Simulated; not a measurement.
# FeCo, PBEsol with spin-orbit coupling: a self-consistent calculation at fixed positions

Program: an electronic-structure code (development build), plane waves with its own PAW datasets. The cell is a known structure type with other elements put in, at an estimated volume. It was generated, and needn't be a real material.

## Input

Lengths are in Å, energies in eV and positions fractional. Keys for the starting density, mixing and convergence are left out.

```yaml
crystal:
  lattice:
    - [2.47493309, 0.0, 0.0]
    - [-1.23746654, 2.14335493, 0.0]
    - [0.0, 0.0, 4.0093916]
  atoms:
    - { symbol: Fe, position: [0.333333333, 0.666666667, 0.25], spin: 3.37, spin_axis: [0.0, 0.0, 1.0] }
    - { symbol: Co, position: [0.666666667, 0.333333333, 0.75], spin: 2.52, spin_axis: [1.0, 0.0, 0.0] }
kpoints:
  mp_grid: { grid: [8, 8, 5], shift: [0.0, 0.0, 0.5] }
magnetization:
  noncollinear: true
  spin_orbit: true
scf:
  occupations: { method: cold, width: 0.2819 }
hamiltonian:
  pseudopotentials: { kind: paw_fr }
  xc: pbesol
basis:
  ecutwfc: 420
```

## Result

The moments were held by a constraint that the input above leaves out: spin_locking {"lock_directions": true}.

- Free energy: -9542.0409 eV per cell, -4771.0205 eV per atom (its zero depends on the PAW datasets)
- Energy extrapolated to zero smearing: -9542.0404 eV per cell
- Valence electrons: 33
- k-points at the start of the run: 180
- Spin: spinor wavefunctions
- Total spin moment of the cell: about (0.6, 0.0, 0.0) μB

Electrons near each atom are the smooth valence density's integral over a sphere (radii in Å: Fe 1.40, Co 1.39). The spheres may overlap, only waves up to 11 Å⁻¹ are summed, and the values aren't ionic charges. The spin moments are the program's own, under a smooth weight round each atom that overlaps its neighbours', so an atom can show some of a neighbour's spin and they needn't add up to the total.

| Atom | Electrons | Spin moment (x, y, z), μB |
|---|---|---|
| Fe 1 | 16.25 | 0.00, 0.00, 0.01 |
| Co 2 | 17.11 | 0.64, 0.00, 0.00 |

Long-wave Fourier components of the smooth valence density, as its integral over the cell times exp(-iG·r), in electrons:

| h k l | d, Å | Re | Im |
|---|---|---|---|
| 0 0 1 | 4.009 | 0.00 | 1.10 |
| 0 1 0 | 2.143 | -9.48 | -1.03 |
| 1 0 0 | 2.143 | -9.48 | 1.03 |
| 1 -1 0 | 2.143 | -9.48 | -1.03 |
| 0 0 2 | 2.005 | -17.9 | 0.00 |
| 0 1 1 | 1.890 | 14.6 | -0.59 |
| 0 1 -1 | 1.890 | -14.6 | 0.59 |
| 1 0 1 | 1.890 | -14.6 | -0.59 |
| 1 0 -1 | 1.890 | 14.6 | 0.59 |
| 1 -1 1 | 1.890 | 14.6 | -0.59 |
| 1 -1 -1 | 1.890 | -14.6 | 0.59 |
| 0 1 2 | 1.464 | 6.26 | 0.99 |
| 0 1 -2 | 1.464 | 6.26 | 0.99 |
| 1 0 2 | 1.464 | 6.26 | -0.99 |
